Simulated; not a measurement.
# Sb4I4Se4, PBEsol: a self-consistent calculation at fixed positions

Program: an electronic-structure code (development build), plane waves with its own PAW datasets. The cell is a known structure type with other elements put in, at an estimated volume. It was generated, and needn't be a real material.

## Input

Lengths are in Å, energies in eV and positions fractional. Keys for the starting density, mixing and convergence are left out.

```yaml
crystal:
  lattice:
    - [8.446211, 0.0, 0.0]
    - [0.0, 10.133457, 0.0]
    - [0.0, 0.0, 4.133252]
  atoms:
    - { symbol: Sb, position: [0.13, 0.127, 0.25] }
    - { symbol: Sb, position: [0.87, 0.873, 0.75] }
    - { symbol: Sb, position: [0.63, 0.373, 0.25] }
    - { symbol: Sb, position: [0.37, 0.627, 0.75] }
    - { symbol: I, position: [0.48, 0.82, 0.25] }
    - { symbol: I, position: [0.52, 0.18, 0.75] }
    - { symbol: I, position: [0.98, 0.68, 0.25] }
    - { symbol: I, position: [0.02, 0.32, 0.75] }
    - { symbol: Se, position: [0.825, 0.04, 0.25] }
    - { symbol: Se, position: [0.175, 0.96, 0.75] }
    - { symbol: Se, position: [0.325, 0.46, 0.25] }
    - { symbol: Se, position: [0.675, 0.54, 0.75] }
kpoints:
  mp_grid: { grid: [2, 2, 4], shift: [0.5, 0.5, 0.5] }
magnetization:
  spin_polarized: false
scf:
  occupations: { method: fermi_dirac }
  lower_state_search: "off"
hamiltonian:
  pseudopotentials: { kind: paw }
  xc: pbesol
basis:
  ecutwfc: 420
```

## Result

- Free energy: -77061.2520 eV per cell, -6421.7710 eV per atom (its zero depends on the PAW datasets)
- Energy extrapolated to zero smearing: -77061.2509 eV per cell
- Valence electrons: 192
- k-points at the start of the run: 2
- Spin: not polarised

Electrons near each atom are the smooth valence density's integral over a sphere (radii in Å: Sb 1.40, I 1.40, Se 1.40). The spheres may overlap, only waves up to 11 Å⁻¹ are summed, and the values aren't ionic charges.

| Atom | Electrons |
|---|---|
| Sb 1 | 12.97 |
| Sb 2 | 12.97 |
| Sb 3 | 12.97 |
| Sb 4 | 12.97 |
| I 5 | 15.09 |
| I 6 | 15.09 |
| I 7 | 15.09 |
| I 8 | 15.09 |
| Se 9 | 15.00 |
| Se 10 | 15.00 |
| Se 11 | 15.00 |
| Se 12 | 15.00 |

Long-wave Fourier components of the smooth valence density, as its integral over the cell times exp(-iG·r), in electrons:

| h k l | d, Å | Re | Im |
|---|---|---|---|
| 1 1 0 | 6.488 | 25.1 | 0.00 |
| 1 -1 0 | 6.488 | 25.1 | 0.00 |
| 0 2 0 | 5.067 | 11.5 | 0.00 |
| 1 2 0 | 4.345 | -5.05 | 0.00 |
| 1 -2 0 | 4.345 | 5.05 | 0.00 |
| 2 0 0 | 4.223 | 16.3 | 0.00 |
| 2 1 0 | 3.898 | -31.0 | 0.00 |
| 2 -1 0 | 3.898 | 31.0 | 0.00 |
| 0 1 1 | 3.827 | 1.57 | 0.00 |
| 0 1 -1 | 3.827 | -1.57 | 0.00 |
| 1 1 1 | 3.486 | 18.5 | 0.00 |
| 1 1 -1 | 3.486 | -18.5 | 0.00 |
| 1 -1 1 | 3.486 | 18.5 | 0.00 |
| 1 -1 -1 | 3.486 | -18.5 | 0.00 |

This state isn't known to be the ground state.
